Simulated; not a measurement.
# Ta2O7K2Lu, r2SCAN: a self-consistent calculation at fixed positions

Program: an electronic-structure code (development build), plane waves with its own PAW datasets. The cell is a known structure type with other elements put in, then strained and with its atoms displaced. It was generated, and needn't be a real material.

## Input

Lengths are in Å, energies in eV and positions fractional. Keys for the starting density, mixing and convergence are left out.

```yaml
crystal:
  lattice:
    - [-0.003248, 3.926127, -0.011292]
    - [3.986901, -0.003248, 0.001521]
    - [1.98767, 1.992299, -10.867835]
  atoms:
    - { symbol: Ta, position: [0.41066, 0.399698, 0.183973] }
    - { symbol: Ta, position: [0.588779, 0.619221, 0.805617] }
    - { symbol: O, position: [0.668665, 0.656992, 0.641011] }
    - { symbol: O, position: [0.323877, 0.341423, 0.356492] }
    - { symbol: O, position: [0.50948, 0.50912, 0.991719] }
    - { symbol: O, position: [0.093936, 0.6072, 0.830339] }
    - { symbol: O, position: [0.578649, 0.046275, 0.831545] }
    - { symbol: O, position: [0.902315, 0.427705, 0.163658] }
    - { symbol: O, position: [0.408326, 0.913555, 0.16362] }
    - { symbol: K, position: [0.186316, 0.184885, 0.614994] }
    - { symbol: K, position: [0.814076, 0.810052, 0.373795] }
    - { symbol: Lu, position: [0.016213, 0.978938, 0.999466] }
kpoints:
  mp_grid: { grid: [5, 5, 2], shift: [0.5, 0.0, 0.0] }
magnetization:
  spin_polarized: false
scf:
  occupations: { method: fermi_dirac }
  lower_state_search: "off"
hamiltonian:
  pseudopotentials: { kind: paw }
  xc: r2scan
basis:
  ecutwfc: 500
```

## Result

- Free energy: -41712.2235 eV per cell, -3476.0186 eV per atom (its zero depends on the PAW datasets)
- Energy extrapolated to zero smearing: -41712.1923 eV per cell
- Valence electrons: 111
- k-points at the start of the run: 26
- Spin: not polarised

Electrons near each atom are the smooth valence density's integral over a sphere (radii in Å: Ta 1.40, O 0.95, K 1.40, Lu 1.40). The spheres may overlap, only waves up to 11 Å⁻¹ are summed, and the values aren't ionic charges.

| Atom | Electrons |
|---|---|
| Ta 1 | 12.10 |
| Ta 2 | 12.62 |
| O 3 | 5.80 |
| O 4 | 5.73 |
| O 5 | 5.81 |
| O 6 | 5.85 |
| O 7 | 5.90 |
| O 8 | 5.85 |
| O 9 | 5.82 |
| K 10 | 7.86 |
| K 11 | 7.86 |
| Lu 12 | 22.55 |

Long-wave Fourier components of the smooth valence density, as its integral over the cell times exp(-iG·r), in electrons:

| h k l | d, Å | Re | Im |
|---|---|---|---|
| 0 0 1 | 10.863 | 31.1 | 0.39 |
| 0 0 2 | 5.431 | -0.18 | -0.56 |
| 0 1 0 | 3.922 | 0.97 | 5.86 |
| 0 1 1 | 3.921 | -0.17 | 5.26 |
| 1 0 1 | 3.867 | 1.28 | -2.54 |
| 1 0 0 | 3.860 | -0.29 | -2.08 |
| 0 0 3 | 3.621 | 6.33 | -0.45 |
| 0 1 -1 | 3.494 | 19.0 | 2.78 |
| 0 1 2 | 3.491 | 12.8 | 1.50 |
| 1 0 2 | 3.460 | 17.0 | -2.04 |
| 1 0 -1 | 3.443 | 14.7 | -0.94 |
| 0 1 -2 | 2.939 | 28.6 | -1.04 |
| 0 1 3 | 2.937 | 25.5 | 1.53 |
| 1 0 3 | 2.921 | 27.0 | 0.06 |

This state isn't known to be the ground state.
